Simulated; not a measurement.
# In5IrYb, PBE: a self-consistent calculation at fixed positions

Program: an electronic-structure code (development build), plane waves with its own PAW datasets. The cell matches entry 7222791 of the Crystallography Open Database, at 1.011 times its volume per atom.

## Input

Lengths are in Å, energies in eV and positions fractional. Keys for the starting density, mixing and convergence are left out.

```yaml
crystal:
  lattice:
    - [4.636527, 0.0, 0.0]
    - [0.0, 4.636527, 0.0]
    - [0.0, 0.0, 7.429222]
  atoms:
    - { symbol: In, position: [0.5, 0.5, 0.0] }
    - { symbol: Ir, position: [0.0, 0.0, 0.5] }
    - { symbol: In, position: [0.5, 0.0, 0.29974] }
    - { symbol: In, position: [0.0, 0.5, 0.29974] }
    - { symbol: In, position: [0.5, 0.0, 0.70026] }
    - { symbol: In, position: [0.0, 0.5, 0.70026] }
    - { symbol: Yb, position: [0.0, 0.0, 0.0] }
kpoints:
  mp_grid: { grid: [4, 4, 3], shift: [0.5, 0.5, 0.0] }
magnetization:
  spin_polarized: false
scf:
  occupations: { method: fermi_dirac }
  lower_state_search: "off"
hamiltonian:
  pseudopotentials: { kind: paw }
  xc: pbe
basis:
  ecutwfc: 420
```

## Result

- Free energy: -53721.9327 eV per cell, -7674.5618 eV per atom (its zero depends on the PAW datasets)
- Energy extrapolated to zero smearing: -53721.8693 eV per cell
- Valence electrons: 106
- k-points at the start of the run: 6
- Spin: not polarised

Electrons near each atom are the smooth valence density's integral over a sphere (radii in Å: In 1.40, Ir 1.40, Yb 1.40). The spheres may overlap, only waves up to 11 Å⁻¹ are summed, and the values aren't ionic charges.

| Atom | Electrons |
|---|---|
| In 1 | 11.49 |
| Ir 2 | 16.03 |
| In 3 | 11.55 |
| In 4 | 11.55 |
| In 5 | 11.55 |
| In 6 | 11.55 |
| Yb 7 | 22.09 |

Long-wave Fourier components of the smooth valence density, as the integral over the cell of the density times exp(-iG·r), in electrons:

| h k l | d, Å | Re | Im |
|---|---|---|---|
| 0 0 1 | 7.429 | 4.01 | 0.00 |
| 0 1 0 | 4.636 | 23.5 | 0.00 |
| 1 0 0 | 4.636 | 23.5 | 0.00 |
| 0 1 1 | 3.933 | -2.87 | 0.00 |
| 0 1 -1 | 3.933 | -2.87 | 0.00 |
| 1 0 1 | 3.933 | -2.87 | 0.00 |
| 1 0 -1 | 3.933 | -2.87 | 0.00 |
| 0 0 2 | 3.715 | 10.4 | 0.00 |
| 1 1 0 | 3.279 | 3.60 | 0.00 |
| 1 -1 0 | 3.279 | 3.60 | 0.00 |
| 1 1 1 | 2.999 | 23.2 | 0.00 |
| 1 1 -1 | 2.999 | 23.2 | 0.00 |
| 1 -1 1 | 2.999 | 23.2 | 0.00 |
| 1 -1 -1 | 2.999 | 23.2 | 0.00 |

This state isn't known to be the ground state.
